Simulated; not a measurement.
# W2Cd2O8, r2SCAN: a self-consistent calculation at fixed positions

Program: an electronic-structure code (development build), plane waves with its own PAW datasets. The cell matches entry 1520645 of the Crystallography Open Database, at 1.014 times its volume per atom.

## Input

Lengths are in Å, energies in eV and positions fractional. Keys for the starting density, mixing and convergence are left out.

```yaml
crystal:
  lattice:
    - [5.063432, 0.0, 0.0]
    - [0.0, 5.897391, 0.0]
    - [-0.131569, 0.0, 5.106039]
  atoms:
    - { symbol: W, position: [0.0, 0.17855, 0.25] }
    - { symbol: W, position: [0.0, 0.82145, 0.75] }
    - { symbol: Cd, position: [0.5, 0.69729, 0.25] }
    - { symbol: Cd, position: [0.5, 0.30271, 0.75] }
    - { symbol: O, position: [0.2018, 0.0955, 0.9504] }
    - { symbol: O, position: [0.7982, 0.0955, 0.5496] }
    - { symbol: O, position: [0.7982, 0.9045, 0.0496] }
    - { symbol: O, position: [0.2018, 0.9045, 0.4504] }
    - { symbol: O, position: [0.242, 0.3703, 0.3839] }
    - { symbol: O, position: [0.758, 0.3703, 0.1161] }
    - { symbol: O, position: [0.758, 0.6297, 0.6161] }
    - { symbol: O, position: [0.242, 0.6297, 0.8839] }
kpoints:
  mp_grid: { grid: [4, 3, 4], shift: [0.0, 0.0, 0.0] }
magnetization:
  spin_polarized: false
scf:
  occupations: { method: gaussian, width: 0.0122 }
  lower_state_search: "off"
hamiltonian:
  pseudopotentials: { kind: paw }
  xc: r2scan
basis:
  ecutwfc: 500
```

## Result

- Free energy: -41883.7238 eV per cell, -3490.3103 eV per atom (its zero depends on the PAW datasets)
- Energy extrapolated to zero smearing: -41883.7238 eV per cell
- Valence electrons: 116
- k-points at the start of the run: 20
- Spin: not polarised

Electrons near each atom are the smooth valence density's integral over a sphere (radii in Å: W 1.40, Cd 1.40, O 0.95). The spheres may overlap, only waves up to 11 Å⁻¹ are summed, and the values aren't ionic charges.

| Atom | Electrons |
|---|---|
| W 1 | 13.50 |
| W 2 | 13.50 |
| Cd 3 | 18.61 |
| Cd 4 | 18.61 |
| O 5 | 5.79 |
| O 6 | 5.79 |
| O 7 | 5.79 |
| O 8 | 5.79 |
| O 9 | 5.78 |
| O 10 | 5.78 |
| O 11 | 5.78 |
| O 12 | 5.78 |

Long-wave Fourier components of the smooth valence density, as its integral over the cell times exp(-iG·r), in electrons:

| h k l | d, Å | Re | Im |
|---|---|---|---|
| 0 1 0 | 5.897 | 1.47 | 0.00 |
| 1 0 0 | 5.062 | -5.19 | 0.00 |
| 0 1 1 | 3.860 | 6.71 | 0.00 |
| 0 1 -1 | 3.860 | -6.71 | 0.00 |
| 1 1 0 | 3.841 | 21.9 | 0.00 |
| 1 -1 0 | 3.841 | 21.9 | 0.00 |
| 1 1 -1 | 3.099 | 39.1 | 0.00 |
| 1 -1 -1 | 3.099 | -39.1 | 0.00 |
| 1 1 1 | 3.041 | -37.6 | 0.00 |
| 1 -1 1 | 3.041 | 37.6 | 0.00 |
| 0 2 0 | 2.949 | -24.4 | 0.00 |
| 0 2 1 | 2.554 | -8.72 | 0.00 |
| 0 2 -1 | 2.554 | 8.72 | 0.00 |
| 0 0 2 | 2.553 | -20.9 | 0.00 |

This state isn't known to be the ground state.
